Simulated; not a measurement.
# P2Zn2K2, r2SCAN: a self-consistent calculation at fixed positions

Program: an electronic-structure code (development build), plane waves with its own PAW datasets. The cell matches entry 7221374 of the Crystallography Open Database, at 1.048 times its volume per atom.

## Input

Lengths are in Å, energies in eV and positions fractional. Keys for the starting density, mixing and convergence are left out.

```yaml
crystal:
  lattice:
    - [2.076994, 3.597455, 0.0]
    - [-2.076994, 3.597455, 0.0]
    - [0.0, 0.0, 10.298639]
  atoms:
    - { symbol: P, position: [0.3333, 0.3334, 0.25] }
    - { symbol: P, position: [0.6666, 0.6667, 0.75] }
    - { symbol: Zn, position: [0.3333, 0.3334, 0.75] }
    - { symbol: Zn, position: [0.6666, 0.6667, 0.25] }
    - { symbol: K, position: [0.0, 0.0, 0.0] }
    - { symbol: K, position: [0.0, 0.0, 0.5] }
kpoints:
  mp_grid: { grid: [5, 5, 2], shift: [0.0, 0.0, 0.0] }
magnetization:
  spin_polarized: false
scf:
  occupations: { method: fermi_dirac }
  lower_state_search: "off"
hamiltonian:
  pseudopotentials: { kind: paw }
  xc: r2scan
basis:
  ecutwfc: 500
```

## Result

- Free energy: -11258.0562 eV per cell, -1876.3427 eV per atom (its zero depends on the PAW datasets)
- Energy extrapolated to zero smearing: -11258.0560 eV per cell
- Valence electrons: 52
- k-points at the start of the run: 18
- Spin: not polarised

Electrons near each atom are the smooth valence density's integral over a sphere (radii in Å: P 1.39, Zn 1.40, K 1.40). The spheres may overlap, only waves up to 11 Å⁻¹ are summed, and the values aren't ionic charges.

| Atom | Electrons |
|---|---|
| P 1 | 4.52 |
| P 2 | 4.52 |
| Zn 3 | 11.34 |
| Zn 4 | 11.34 |
| K 5 | 7.80 |
| K 6 | 7.80 |

Long-wave Fourier components of the smooth valence density, as its integral over the cell times exp(-iG·r), in electrons:

| h k l | d, Å | Re | Im |
|---|---|---|---|
| 0 0 2 | 5.149 | -14.2 | 0.00 |
| 0 1 0 | 3.598 | -0.11 | 0.00 |
| 1 0 0 | 3.598 | -0.11 | 0.00 |
| 1 1 0 | 3.598 | -0.10 | 0.00 |
| 0 1 1 | 3.396 | 11.4 | 0.00 |
| 0 1 -1 | 3.396 | -11.4 | 0.00 |
| 1 0 1 | 3.396 | 11.4 | 0.00 |
| 1 0 -1 | 3.396 | -11.4 | 0.00 |
| 1 1 1 | 3.396 | -11.4 | 0.00 |
| 1 1 -1 | 3.396 | 11.4 | 0.00 |
| 0 1 2 | 2.949 | 20.0 | 0.00 |
| 0 1 -2 | 2.949 | 20.0 | 0.00 |
| 1 0 2 | 2.949 | 20.0 | 0.00 |
| 1 0 -2 | 2.949 | 20.0 | 0.00 |

This state isn't known to be the ground state.
